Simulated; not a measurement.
# SiCaO4Li2, LDA: a self-consistent calculation at fixed positions

Program: an electronic-structure code (development build), plane waves with its own PAW datasets. The cell is strained, with displaced atoms. It was generated, and needn't be a real material.

## Input

Lengths are in Å, energies in eV and positions fractional. Keys for the starting density, mixing and convergence are left out.

```yaml
crystal:
  lattice:
    - [-2.577143, 2.646266, 3.427933]
    - [2.436877, -2.477696, 3.187616]
    - [2.543631, 2.444185, -3.296762]
  atoms:
    - { symbol: Si, position: [0.997894, 0.984494, 0.994045] }
    - { symbol: Ca, position: [0.499071, 0.502133, 0.996712] }
    - { symbol: O, position: [0.314941, 0.331363, 0.373006] }
    - { symbol: O, position: [0.674373, 0.047583, 0.997933] }
    - { symbol: O, position: [0.950373, 0.95317, 0.617588] }
    - { symbol: O, position: [0.053493, 0.674864, 0.006863] }
    - { symbol: Li, position: [0.757535, 0.251965, 0.502765] }
    - { symbol: Li, position: [0.248529, 0.746056, 0.486597] }
kpoints:
  mp_grid: { grid: [4, 5, 5], shift: [0.5, 0.5, 0.0] }
magnetization:
  spin_polarized: false
scf:
  occupations: { method: fermi_dirac }
  lower_state_search: "off"
hamiltonian:
  pseudopotentials: { kind: paw }
  xc: lda
basis:
  ecutwfc: 420
```

## Result

- Free energy: -5017.5957 eV per cell, -627.1995 eV per atom (its zero depends on the PAW datasets)
- Energy extrapolated to zero smearing: -5017.5957 eV per cell
- Valence electrons: 44
- k-points at the start of the run: 50
- Spin: not polarised

Electrons near each atom are the smooth valence density's integral over a sphere (radii in Å: Si 1.40, Ca 1.40, O 0.95, Li 1.40). The spheres may overlap, only waves up to 11 Å⁻¹ are summed, and the values aren't ionic charges.

| Atom | Electrons |
|---|---|
| Si 1 | 7.46 |
| Ca 2 | 8.52 |
| O 3 | 5.81 |
| O 4 | 5.77 |
| O 5 | 5.80 |
| O 6 | 5.90 |
| Li 7 | 3.66 |
| Li 8 | 3.86 |

Long-wave Fourier components of the smooth valence density, as the integral over the cell of the density times exp(-iG·r), in electrons:

| h k l | d, Å | Re | Im |
|---|---|---|---|
| 1 0 0 | 4.132 | 0.47 | -0.31 |
| 1 0 -1 | 4.059 | -0.07 | 0.57 |
| 0 1 -1 | 3.934 | -0.50 | 0.14 |
| 0 1 0 | 3.896 | -0.18 | 0.32 |
| 1 -1 0 | 3.578 | 6.60 | 0.84 |
| 0 0 1 | 3.536 | 6.47 | -0.33 |
| 1 1 -1 | 3.302 | -0.17 | 0.12 |
| 1 -1 1 | 2.543 | -2.58 | -0.16 |
| 2 0 -1 | 2.511 | 8.64 | -13.8 |
| 1 -1 -1 | 2.488 | -2.71 | -0.47 |
| 1 1 0 | 2.420 | 8.03 | 12.8 |
| 1 1 -2 | 2.408 | 8.14 | 12.6 |
| 0 2 -1 | 2.350 | 7.28 | -12.7 |
| 2 -1 0 | 2.195 | -6.01 | -7.02 |

This state isn't known to be the ground state.
